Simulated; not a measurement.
# Mg2Cu4O6, PBE +U: a self-consistent calculation at fixed positions

Program: an electronic-structure code (development build), plane waves with its own PAW datasets. The cell matches entry 2002199 of the Crystallography Open Database, at 0.988 times its volume per atom.

## Input

Lengths are in Å, energies in eV and positions fractional. Keys for the starting density, mixing and convergence are left out.

```yaml
crystal:
  lattice:
    - [3.98395949, 0.0, 0.0]
    - [0.0, 9.3125053, 0.0]
    - [0.0, 0.0, 3.17720769]
  atoms:
    - { symbol: Mg, position: [0.25, 0.25, 0.369] }
    - { symbol: Mg, position: [0.75, 0.75, 0.631] }
    - { symbol: Cu, position: [0.75, 0.086, 0.82], spin: 1.0 }
    - { symbol: Cu, position: [0.75, 0.414, 0.82], spin: 1.0 }
    - { symbol: Cu, position: [0.25, 0.914, 0.18], spin: 1.0 }
    - { symbol: Cu, position: [0.25, 0.586, 0.18], spin: 1.0 }
    - { symbol: O, position: [0.75, 0.25, 0.453] }
    - { symbol: O, position: [0.25, 0.75, 0.547] }
    - { symbol: O, position: [0.25, 0.094, 0.869] }
    - { symbol: O, position: [0.25, 0.406, 0.869] }
    - { symbol: O, position: [0.75, 0.906, 0.131] }
    - { symbol: O, position: [0.75, 0.594, 0.131] }
kpoints:
  mp_grid: { grid: [5, 2, 6], shift: [0.5, 0.0, 0.5] }
magnetization:
  spin_polarized: true
scf:
  occupations: { method: gaussian, width: 0.0211 }
hamiltonian:
  pseudopotentials: { kind: paw }
  xc: pbe
  hubbard:
    projectors: all-electron-ortho-atomic
    sites: [{ species: Cu, l: d, u_eff: 6.68 }]
basis:
  ecutwfc: 420
```

## Result

- Free energy: -33747.7759 eV per cell, -2812.3147 eV per atom (its zero depends on the PAW datasets)
- Energy extrapolated to zero smearing: -33747.7759 eV per cell
- Valence electrons: 132
- k-points at the start of the run: 18
- Spin: collinear
- Total spin moment of the cell: about 4.0 μB

Electrons near each atom are the smooth valence density's integral over a sphere (radii in Å: Mg 1.40, Cu 1.40, O 0.95). The spheres may overlap, only waves up to 11 Å⁻¹ are summed, and the values aren't ionic charges. The spin moments are the program's own, from other spheres that don't overlap.

| Atom | Electrons | Spin moment, μB |
|---|---|---|
| Mg 1 | 9.69 | 0.00 |
| Mg 2 | 9.69 | 0.00 |
| Cu 3 | 19.03 | 0.66 |
| Cu 4 | 19.03 | 0.66 |
| Cu 5 | 19.03 | 0.66 |
| Cu 6 | 19.03 | 0.66 |
| O 7 | 5.77 | 0.17 |
| O 8 | 5.77 | 0.17 |
| O 9 | 5.74 | 0.21 |
| O 10 | 5.74 | 0.21 |
| O 11 | 5.74 | 0.21 |
| O 12 | 5.74 | 0.21 |

Long-wave Fourier components of the smooth valence density, as its integral over the cell times exp(-iG·r), in electrons:

| h k l | d, Å | Re | Im |
|---|---|---|---|
| 0 2 0 | 4.656 | 12.1 | 0.00 |
| 1 1 0 | 3.663 | 15.6 | 0.00 |
| 1 -1 0 | 3.663 | -15.6 | 0.00 |
| 0 0 1 | 3.177 | 19.0 | 0.00 |
| 0 1 1 | 3.007 | 21.1 | 0.00 |
| 0 1 -1 | 3.007 | -21.1 | 0.00 |
| 0 2 1 | 2.624 | 31.9 | 0.00 |
| 0 2 -1 | 2.624 | 31.9 | 0.00 |
| 1 0 1 | 2.484 | -43.4 | 0.00 |
| 1 0 -1 | 2.484 | 43.4 | 0.00 |
| 1 3 0 | 2.449 | 42.3 | 0.00 |
| 1 -3 0 | 2.449 | -42.3 | 0.00 |
| 1 1 1 | 2.400 | 7.11 | 0.00 |
| 1 1 -1 | 2.400 | 7.11 | 0.00 |

This state isn't known to be the ground state.
